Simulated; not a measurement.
# Sm2Sb6, r2SCAN: a self-consistent calculation at fixed positions

Program: an electronic-structure code (development build), plane waves with its own PAW datasets. The cell is a known structure type with other elements put in, then strained and with its atoms displaced. It was generated, and needn't be a real material.

## Input

Lengths are in Å, energies in eV and positions fractional. Keys for the starting density, mixing and convergence are left out.

```yaml
crystal:
  lattice:
    - [4.240532, 0.000142, -0.001851]
    - [2.119846, -12.571285, 0.00016]
    - [0.001856, 0.000368, -4.253006]
  atoms:
    - { symbol: Sm, position: [0.138408, 0.661633, 0.7559], spin: 5.0 }
    - { symbol: Sm, position: [0.777913, 0.310379, 0.234834], spin: 5.0 }
    - { symbol: Sb, position: [0.271308, 0.403182, 0.729286] }
    - { symbol: Sb, position: [0.693992, 0.614215, 0.210459] }
    - { symbol: Sb, position: [0.481775, 0.140427, 0.220805] }
    - { symbol: Sb, position: [0.565888, 0.864814, 0.710055] }
    - { symbol: Sb, position: [0.080153, 0.832088, 0.227677] }
    - { symbol: Sb, position: [0.851454, 0.130397, 0.772631] }
kpoints:
  mp_grid: { grid: [4, 2, 4], shift: [0.0, 0.5, 0.0] }
magnetization:
  spin_polarized: true
scf:
  occupations: { method: cold, width: 0.2883 }
hamiltonian:
  pseudopotentials: { kind: paw }
  xc: r2scan
basis:
  ecutwfc: 500
```

## Result

- Free energy: -55511.6694 eV per cell, -6938.9587 eV per atom (its zero depends on the PAW datasets)
- Energy extrapolated to zero smearing: -55511.6761 eV per cell
- Valence electrons: 122
- k-points at the start of the run: 16
- Spin: collinear
- Total spin moment of the cell: about 11.5 μB

Electrons near each atom are the smooth valence density's integral over a sphere (radii in Å: Sm 1.40, Sb 1.40). The spheres may overlap, only waves up to 11 Å⁻¹ are summed, and the values aren't ionic charges. The spin moments are the program's own, from other spheres that don't overlap.

| Atom | Electrons | Spin moment, μB |
|---|---|---|
| Sm 1 | 13.87 | 5.36 |
| Sm 2 | 13.86 | 5.38 |
| Sb 3 | 13.14 | 0.01 |
| Sb 4 | 13.17 | -0.01 |
| Sb 5 | 13.40 | 0.03 |
| Sb 6 | 13.04 | 0.03 |
| Sb 7 | 13.14 | 0.04 |
| Sb 8 | 13.31 | 0.03 |

Long-wave Fourier components of the smooth valence density, as its integral over the cell times exp(-iG·r), in electrons:

| h k l | d, Å | Re | Im |
|---|---|---|---|
| 0 1 0 | 12.571 | -0.80 | 1.72 |
| 0 2 0 | 6.286 | -21.2 | -5.22 |
| 0 0 1 | 4.253 | 5.27 | 0.23 |
| 0 3 0 | 4.191 | -8.14 | -2.02 |
| 1 0 0 | 4.181 | -0.99 | 8.55 |
| 1 1 0 | 4.181 | 6.37 | 14.5 |
| 0 1 -1 | 4.029 | 5.09 | -0.90 |
| 0 1 1 | 4.029 | -5.44 | -1.93 |
| 1 -1 0 | 3.784 | -15.0 | -0.04 |
| 1 2 0 | 3.784 | 5.49 | -4.80 |
| 0 2 -1 | 3.523 | 2.29 | -17.9 |
| 0 2 1 | 3.522 | -6.07 | 2.18 |
| 1 -2 0 | 3.242 | -18.0 | -3.97 |
| 1 3 0 | 3.242 | -9.65 | -4.23 |

This state isn't known to be the ground state. An open f shell has many self-consistent states, and a run often ends in a higher one.
